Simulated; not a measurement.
# Pd4NiSn2S7, PBE: a self-consistent calculation at fixed positions

Program: an electronic-structure code (development build), plane waves with its own PAW datasets. The cell is a known structure type with other elements put in, then strained and with its atoms displaced. It was generated, and needn't be a real material.

## Input

Lengths are in Å, energies in eV and positions fractional. Keys for the starting density, mixing and convergence are left out.

```yaml
crystal:
  lattice:
    - [0.066595, 5.169646, -0.03298]
    - [6.001869, -2.512431, 0.038315]
    - [1.263017, 0.065614, -7.925508]
  atoms:
    - { symbol: Pd, position: [0.693259, 0.484805, 0.827938] }
    - { symbol: Pd, position: [0.28436, 0.540748, 0.143936] }
    - { symbol: Ni, position: [0.003247, 0.989728, 0.0037] }
    - { symbol: Pd, position: [0.195432, 0.242301, 0.599325] }
    - { symbol: Pd, position: [0.847964, 0.725537, 0.411225] }
    - { symbol: Sn, position: [0.35305, 0.841402, 0.723679] }
    - { symbol: Sn, position: [0.52485, 0.131085, 0.250274] }
    - { symbol: S, position: [0.067072, 0.505386, 0.639761] }
    - { symbol: S, position: [0.543366, 0.484503, 0.363304] }
    - { symbol: S, position: [0.401184, 0.135926, 0.772154] }
    - { symbol: S, position: [0.182897, 0.851146, 0.207086] }
    - { symbol: S, position: [0.600138, 0.706994, 0.896765] }
    - { symbol: S, position: [0.884926, 0.261406, 0.094029] }
    - { symbol: S, position: [0.823349, 0.009293, 0.473881] }
kpoints:
  mp_grid: { grid: [4, 3, 3], shift: [0.0, 0.0, 0.5] }
magnetization:
  spin_polarized: false
scf:
  occupations: { method: fermi_dirac }
  lower_state_search: "off"
hamiltonian:
  pseudopotentials: { kind: paw }
  xc: pbe
basis:
  ecutwfc: 420
```

## Result

- Free energy: -52082.6902 eV per cell, -3720.1922 eV per atom (its zero depends on the PAW datasets)
- Energy extrapolated to zero smearing: -52082.5454 eV per cell
- Valence electrons: 160
- k-points at the start of the run: 19
- Spin: not polarised

Electrons near each atom are the smooth valence density's integral over a sphere (radii in Å: Pd 1.40, Ni 1.38, Sn 1.40, S 1.32). The spheres may overlap, only waves up to 11 Å⁻¹ are summed, and the values aren't ionic charges.

| Atom | Electrons |
|---|---|
| Pd 1 | 18.06 |
| Pd 2 | 17.55 |
| Ni 3 | 17.65 |
| Pd 4 | 18.08 |
| Pd 5 | 18.43 |
| Sn 6 | 13.10 |
| Sn 7 | 12.97 |
| S 8 | 5.71 |
| S 9 | 6.39 |
| S 10 | 6.57 |
| S 11 | 5.99 |
| S 12 | 6.64 |
| S 13 | 5.83 |
| S 14 | 5.81 |

Long-wave Fourier components of the smooth valence density, as its integral over the cell times exp(-iG·r), in electrons:

| h k l | d, Å | Re | Im |
|---|---|---|---|
| 0 0 1 | 7.929 | 4.22 | 1.57 |
| 0 1 0 | 5.962 | -2.39 | 4.12 |
| 0 1 1 | 5.161 | 6.45 | -1.65 |
| 1 0 0 | 4.782 | 3.55 | -7.47 |
| 1 -1 0 | 4.703 | 24.2 | -10.9 |
| 0 1 -1 | 4.449 | -3.29 | 4.33 |
| 1 0 1 | 4.234 | 2.13 | -3.59 |
| 1 -1 -1 | 4.135 | -10.8 | 2.13 |
| 1 0 -1 | 3.968 | -2.26 | 2.11 |
| 0 0 2 | 3.965 | -6.70 | -6.10 |
| 1 -1 1 | 3.961 | 4.47 | 7.92 |
| 0 1 2 | 3.563 | -7.51 | -1.79 |
| 1 1 0 | 3.186 | 3.24 | -1.35 |
| 1 0 2 | 3.168 | -9.27 | 1.68 |

This state isn't known to be the ground state.
